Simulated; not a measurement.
# Ti2Ge2Pt2, PBE: a self-consistent calculation at fixed positions

Program: an electronic-structure code (development build), plane waves with its own PAW datasets. The cell is a known structure type with other elements put in, then strained and with its atoms displaced. It was generated, and needn't be a real material.

## Input

Lengths are in Å, energies in eV and positions fractional. Keys for the starting density, mixing and convergence are left out.

```yaml
crystal:
  lattice:
    - [3.771261, 0.011574, -0.008668]
    - [0.011574, 3.767782, 0.007449]
    - [-0.016314, 0.01402, 7.077784]
  atoms:
    - { symbol: Ti, position: [0.731583, 0.23145, 0.994683] }
    - { symbol: Ti, position: [0.260088, 0.745504, 0.996954] }
    - { symbol: Ge, position: [0.245591, 0.233366, 0.234914] }
    - { symbol: Ge, position: [0.758638, 0.753889, 0.755124] }
    - { symbol: Pt, position: [0.258726, 0.250533, 0.660788] }
    - { symbol: Pt, position: [0.749458, 0.751, 0.357736] }
kpoints:
  mp_grid: { grid: [5, 5, 3], shift: [0.0, 0.5, 0.5] }
magnetization:
  spin_polarized: false
scf:
  occupations: { method: fermi_dirac }
  lower_state_search: "off"
hamiltonian:
  pseudopotentials: { kind: paw }
  xc: pbe
basis:
  ecutwfc: 420
```

## Result

- Free energy: -38636.5286 eV per cell, -6439.4214 eV per atom (its zero depends on the PAW datasets)
- Energy extrapolated to zero smearing: -38636.4450 eV per cell
- Valence electrons: 88
- k-points at the start of the run: 38
- Spin: not polarised

Electrons near each atom are the smooth valence density's integral over a sphere (radii in Å: Ti 1.40, Ge 1.40, Pt 1.40). The spheres may overlap, only waves up to 11 Å⁻¹ are summed, and the values aren't ionic charges.

| Atom | Electrons |
|---|---|
| Ti 1 | 11.31 |
| Ti 2 | 11.31 |
| Ge 3 | 13.17 |
| Ge 4 | 13.23 |
| Pt 5 | 16.80 |
| Pt 6 | 16.69 |

Long-wave Fourier components of the smooth valence density, as the integral over the cell of the density times exp(-iG·r), in electrons:

| h k l | d, Å | Re | Im |
|---|---|---|---|
| 0 0 1 | 7.078 | 4.36 | 1.72 |
| 1 0 0 | 3.771 | -1.42 | -0.03 |
| 0 1 0 | 3.768 | 2.21 | 0.11 |
| 0 0 2 | 3.539 | -12.3 | 0.54 |
| 1 0 -1 | 3.335 | 0.14 | -1.55 |
| 0 1 1 | 3.331 | -0.08 | -2.60 |
| 1 0 1 | 3.322 | -2.19 | -2.11 |
| 0 1 -1 | 3.320 | 1.69 | -0.84 |
| 1 1 0 | 2.674 | -24.0 | 1.42 |
| 1 -1 0 | 2.657 | 23.8 | -0.74 |
| 1 0 -2 | 2.587 | 18.2 | 1.50 |
| 0 1 2 | 2.585 | -20.0 | 1.88 |
| 1 0 2 | 2.575 | -21.4 | 2.21 |
| 0 1 -2 | 2.574 | 18.8 | 1.92 |

This state isn't known to be the ground state.
